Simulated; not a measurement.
# Tl2Br2, a composed functional: a self-consistent calculation at fixed positions

Program: an electronic-structure code (development build), plane waves with its own PAW datasets. The cell is a known structure type with other elements put in, at an estimated volume, with no exact symmetry. It was generated, and needn't be a real material.

## Input

Lengths are in Å, energies in eV and positions fractional. Keys for the starting density, mixing and convergence are left out.

```yaml
crystal:
  lattice:
    - [4.02662479, -0.0616361, -3.97578108]
    - [-0.04131089, 4.00303249, 0.02032421]
    - [4.03800325, -0.02098667, 3.98715954]
  atoms:
    - { symbol: Tl, position: [0.992932, 0.976093, 0.973498] }
    - { symbol: Tl, position: [0.482257, 0.001014, 0.518138] }
    - { symbol: Br, position: [0.993362, 0.4865, 0.506603] }
    - { symbol: Br, position: [0.506957, 0.491189, 0.002093] }
kpoints:
  mp_grid: { grid: [2, 3, 2], shift: [0, 0, 0] }
magnetization:
  spin_polarized: false
scf:
  occupations: { method: fermi_dirac, width: 0.054 }
hamiltonian:
  pseudopotentials: { kind: paw }
  xc: { exchange: pbesol, correlation: pbesol, exx: { coeff: 0.381 } }
basis:
  ecutwfc: 420
```

## Result

The hybrid ran on the mesh above. Its free energy and density were then corrected to a 3×5×3 mesh, by adding the change that a PBEsol run showed between the two meshes.

- Free energy: -28240.8086 eV per cell, -7060.2021 eV per atom (its zero depends on the PAW datasets)
- Valence electrons: 40
- k-points at the start of the run: 8
- Spin: not polarised

Electrons near each atom are the smooth valence density's integral over a sphere (radii in Å: Tl 1.40, Br 1.40). The spheres may overlap, only waves up to 11 Å⁻¹ are summed, and the values aren't ionic charges.

| Atom | Electrons |
|---|---|
| Tl 1 | 11.11 |
| Tl 2 | 11.10 |
| Br 3 | 6.06 |
| Br 4 | 6.06 |

Long-wave Fourier components of the smooth valence density, as its integral over the cell times exp(-iG·r), in electrons:

| h k l | d, Å | Re | Im |
|---|---|---|---|
| 0 0 1 | 5.674 | -0.06 | 3.09 |
| 1 0 0 | 5.657 | 0.06 | -0.23 |
| 1 0 1 | 4.032 | 8.73 | 2.07 |
| 0 1 0 | 4.002 | 8.82 | 0.65 |
| 1 0 -1 | 3.981 | 8.61 | 0.66 |
| 1 -1 0 | 3.301 | 0.00 | -1.88 |
| 0 1 -1 | 3.282 | 0.02 | -0.73 |
| 0 1 1 | 3.260 | -0.32 | 3.22 |
| 1 1 0 | 3.234 | -0.07 | 0.27 |
| 1 -1 1 | 2.870 | 18.5 | -0.10 |
| 1 -1 -1 | 2.837 | 17.8 | -0.48 |
| 0 0 2 | 2.837 | 17.6 | 0.37 |
| 2 0 0 | 2.829 | 17.9 | 1.99 |
| 1 1 1 | 2.812 | 17.5 | 2.42 |

This state isn't known to be the ground state.
